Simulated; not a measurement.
# S3SeLa2K2, PBE: a self-consistent calculation at fixed positions

Program: an electronic-structure code (development build), plane waves with its own PAW datasets. The cell is a crystal's, with a point defect. It was generated, and needn't be a real material.

## Input

Lengths are in Å, energies in eV and positions fractional. Keys for the starting density, mixing and convergence are left out.

```yaml
crystal:
  lattice:
    - [6.609415, 3.823677, 0.006257]
    - [-2.198985, 3.816482, 0.005409]
    - [-2.200335, 1.282085, 7.55655]
  atoms:
    - { symbol: S, position: [0.109746, 0.659834, 0.699271] }
    - { symbol: S, position: [0.616292, 0.178314, 0.756182] }
    - { symbol: Se, position: [0.413799, 0.850689, 0.293487] }
    - { symbol: S, position: [0.822234, 0.42331, 0.302819] }
    - { symbol: La, position: [0.261477, 0.29254, 0.438551] }
    - { symbol: La, position: [0.70238, 0.719656, 0.525312] }
    - { symbol: K, position: [0.967514, 0.120637, 0.949957] }
    - { symbol: K, position: [0.505268, 0.509605, 0.998925] }
kpoints:
  mp_grid: { grid: [3, 4, 3], shift: [0.0, 0.0, 0.0] }
magnetization:
  spin_polarized: false
scf:
  occupations: { method: fermi_dirac }
  lower_state_search: "off"
hamiltonian:
  pseudopotentials: { kind: paw }
  xc: pbe
basis:
  ecutwfc: 420
```

## Result

- Free energy: -23763.1179 eV per cell, -2970.3897 eV per atom (its zero depends on the PAW datasets)
- Energy extrapolated to zero smearing: -23763.1178 eV per cell
- Valence electrons: 74
- k-points at the start of the run: 19
- Spin: not polarised

Electrons near each atom are the smooth valence density's integral over a sphere (radii in Å: S 1.32, Se 1.40, La 1.40, K 1.40). The spheres may overlap, only waves up to 11 Å⁻¹ are summed, and the values aren't ionic charges.

| Atom | Electrons |
|---|---|
| S 1 | 5.20 |
| S 2 | 5.35 |
| Se 3 | 15.32 |
| S 4 | 5.26 |
| La 5 | 8.11 |
| La 6 | 8.28 |
| K 7 | 7.86 |
| K 8 | 7.86 |

Long-wave Fourier components of the smooth valence density, as its integral over the cell times exp(-iG·r), in electrons:

| h k l | d, Å | Re | Im |
|---|---|---|---|
| 0 0 1 | 7.555 | -9.13 | -8.34 |
| 1 0 0 | 7.532 | -13.8 | -1.08 |
| 1 0 -1 | 5.835 | 11.2 | -8.66 |
| 1 0 1 | 4.943 | -3.91 | 14.4 |
| 0 1 1 | 4.231 | 7.60 | -10.3 |
| 0 1 0 | 4.226 | -0.97 | 4.59 |
| 0 0 2 | 3.777 | -0.22 | 12.7 |
| 2 0 0 | 3.766 | 6.21 | 6.30 |
| 1 1 0 | 3.763 | 1.68 | -13.4 |
| 1 -1 -1 | 3.760 | 0.20 | -4.06 |
| 1 0 -2 | 3.624 | 0.75 | 7.37 |
| 1 1 1 | 3.622 | 0.03 | 5.95 |
| 2 0 -1 | 3.616 | -1.01 | 0.64 |
| 1 -1 0 | 3.612 | -1.24 | 6.68 |

This state isn't known to be the ground state.
